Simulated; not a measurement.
# SNiK6Sr2, PBE: a self-consistent calculation at fixed positions

Program: an electronic-structure code (development build), plane waves with its own PAW datasets. The cell is a known structure type with other elements put in, then strained and with its atoms displaced. It was generated, and needn't be a real material.

## Input

Lengths are in Å, energies in eV and positions fractional. Keys for the starting density, mixing and convergence are left out.

```yaml
crystal:
  lattice:
    - [-0.001064, 7.647633, -0.00187]
    - [7.649071, -0.001064, 0.001197]
    - [3.823149, 3.82462, -5.459538]
  atoms:
    - { symbol: S, position: [0.513498, 0.492529, 0.014604] }
    - { symbol: Ni, position: [0.99582, 0.988286, 0.003006] }
    - { symbol: K, position: [0.219558, 0.282829, 0.01135] }
    - { symbol: K, position: [0.296228, 0.772485, 0.004132] }
    - { symbol: K, position: [0.773219, 0.709831, 0.997997] }
    - { symbol: K, position: [0.719675, 0.23055, 0.996232] }
    - { symbol: K, position: [0.248677, 0.242525, 0.493842] }
    - { symbol: K, position: [0.725477, 0.721713, 0.527949] }
    - { symbol: Sr, position: [0.742227, 0.245102, 0.50774] }
    - { symbol: Sr, position: [0.248704, 0.763124, 0.486238] }
kpoints:
  mp_grid: { grid: [3, 3, 4], shift: [0.5, 0.5, 0.0] }
magnetization:
  spin_polarized: false
scf:
  occupations: { method: fermi_dirac }
  lower_state_search: "off"
hamiltonian:
  pseudopotentials: { kind: paw }
  xc: pbe
basis:
  ecutwfc: 420
```

## Result

- Free energy: -23051.4623 eV per cell, -2305.1462 eV per atom (its zero depends on the PAW datasets)
- Energy extrapolated to zero smearing: -23051.3299 eV per cell
- Valence electrons: 98
- k-points at the start of the run: 19
- Spin: not polarised

Electrons near each atom are the smooth valence density's integral over a sphere (radii in Å: S 1.32, Ni 1.38, K 1.40, Sr 1.40). The spheres may overlap, only waves up to 11 Å⁻¹ are summed, and the values aren't ionic charges.

| Atom | Electrons |
|---|---|
| S 1 | 5.57 |
| Ni 2 | 17.37 |
| K 3 | 7.95 |
| K 4 | 7.97 |
| K 5 | 8.04 |
| K 6 | 8.01 |
| K 7 | 8.00 |
| K 8 | 7.98 |
| Sr 9 | 7.99 |
| Sr 10 | 7.99 |

Long-wave Fourier components of the smooth valence density, as its integral over the cell times exp(-iG·r), in electrons:

| h k l | d, Å | Re | Im |
|---|---|---|---|
| 0 1 0 | 6.266 | 10.2 | 0.78 |
| 1 0 1 | 6.265 | 8.51 | 1.19 |
| 0 1 1 | 6.264 | 9.58 | 1.13 |
| 1 0 0 | 6.263 | 9.29 | 1.03 |
| 0 0 1 | 5.459 | 21.4 | -0.50 |
| 1 -1 0 | 5.409 | 20.2 | -2.11 |
| 1 1 1 | 5.407 | 20.0 | 1.14 |
| 1 -1 1 | 3.843 | 17.8 | 0.30 |
| 1 1 2 | 3.842 | 17.5 | -0.65 |
| 1 1 0 | 3.842 | 18.0 | -2.10 |
| 1 -1 -1 | 3.841 | 17.5 | 0.15 |
| 0 2 1 | 3.825 | 20.2 | 3.47 |
| 2 0 1 | 3.824 | 20.3 | 2.35 |
| 1 0 2 | 3.287 | 11.6 | 0.84 |

This state isn't known to be the ground state.
